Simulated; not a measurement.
# O3Pu2, PBE +U: a self-consistent calculation at fixed positions

Program: an electronic-structure code (development build), plane waves with its own PAW datasets. The cell matches entry 1530380 of the Crystallography Open Database, at 1.000 times its volume per atom.

## Input

Lengths are in Å, energies in eV and positions fractional. Keys for the starting density, mixing and convergence are left out.

```yaml
crystal:
  lattice:
    - [1.919063, 3.323912, 0.0]
    - [-1.919063, 3.323912, 0.0]
    - [0.0, 0.0, 5.918039]
  atoms:
    - { symbol: O, position: [0.0, 0.0, 0.0] }
    - { symbol: O, position: [0.3333, 0.3334, 0.6488] }
    - { symbol: O, position: [0.6667, 0.6666, 0.3512] }
    - { symbol: Pu, position: [0.3333, 0.3334, 0.2422], spin: 5, spin_axis: [0.22361, 0.3873, 0.89443] }
    - { symbol: Pu, position: [0.6667, 0.6666, 0.7578], spin: 5, spin_axis: [0.22361, 0.3873, -0.89443] }
kpoints:
  mp_grid: { grid: [5, 5, 3], shift: [0.0, 0.0, 0.5] }
magnetization:
  noncollinear: true
  spin_orbit: false
scf:
  occupations: { method: cold, width: 0.0212 }
hamiltonian:
  pseudopotentials: { kind: paw }
  xc: pbe
  hubbard:
    projectors: all-electron-ortho-atomic
    sites: [{ species: Pu, l: f, u_eff: 3.5 }]
basis:
  ecutwfc: 420
```

## Result

- Free energy: -31851.4090 eV per cell, -6370.2818 eV per atom (its zero depends on the PAW datasets)
- Energy extrapolated to zero smearing: -31851.4090 eV per cell
- Valence electrons: 50
- k-points at the start of the run: 75
- Spin: spinor wavefunctions
- Total spin moment of the cell: about (0.4, 0.7, 0.0) μB

Electrons near each atom are the smooth valence density's integral over a sphere (radii in Å: O 0.95, Pu 1.40). The spheres may overlap, only waves up to 11 Å⁻¹ are summed, and the values aren't ionic charges. The spin moments are the program's own, under a smooth weight round each atom that overlaps its neighbours', so an atom can show some of a neighbour's spin and they needn't add up to the total.

| Atom | Electrons | Spin moment (x, y, z), μB |
|---|---|---|
| O 1 | 5.62 | 0.00, 0.00, 0.00 |
| O 2 | 5.75 | 0.01, 0.01, -0.14 |
| O 3 | 5.75 | 0.01, 0.01, 0.14 |
| Pu 4 | 13.32 | 0.17, 0.30, 4.25 |
| Pu 5 | 13.32 | 0.15, 0.27, -4.25 |

Eigenvalues of the Hubbard occupation matrices (spin and orbital together):

- Pu 4 5f: 0.01 0.01 0.01 0.01 0.02 0.02 0.03 0.04 0.07 0.98 0.98 0.99 0.99 0.99
- Pu 5 5f: 0.01 0.01 0.01 0.01 0.02 0.02 0.03 0.04 0.07 0.98 0.98 0.99 0.99 0.99

Long-wave Fourier components of the smooth valence density, as the integral over the cell of the density times exp(-iG·r), in electrons:

| h k l | d, Å | Re | Im |
|---|---|---|---|
| 0 0 1 | 5.918 | 0.19 | 0.00 |
| 0 1 0 | 3.324 | -8.51 | 0.00 |
| 1 0 0 | 3.324 | -8.49 | 0.00 |
| 1 1 0 | 3.324 | -8.49 | 0.00 |
| 0 0 2 | 2.959 | -12.9 | 0.00 |
| 0 1 1 | 2.898 | 0.57 | 0.00 |
| 0 1 -1 | 2.898 | 13.0 | 0.00 |
| 1 0 1 | 2.898 | 0.57 | 0.00 |
| 1 0 -1 | 2.898 | 13.0 | 0.00 |
| 1 1 1 | 2.898 | 13.0 | 0.00 |
| 1 1 -1 | 2.898 | 0.56 | 0.00 |
| 0 1 2 | 2.210 | 2.43 | 0.00 |
| 0 1 -2 | 2.210 | 15.5 | 0.00 |
| 1 0 2 | 2.210 | 2.42 | 0.00 |

This state isn't known to be the ground state. An open f shell has many self-consistent states, and a run often ends in a higher one.
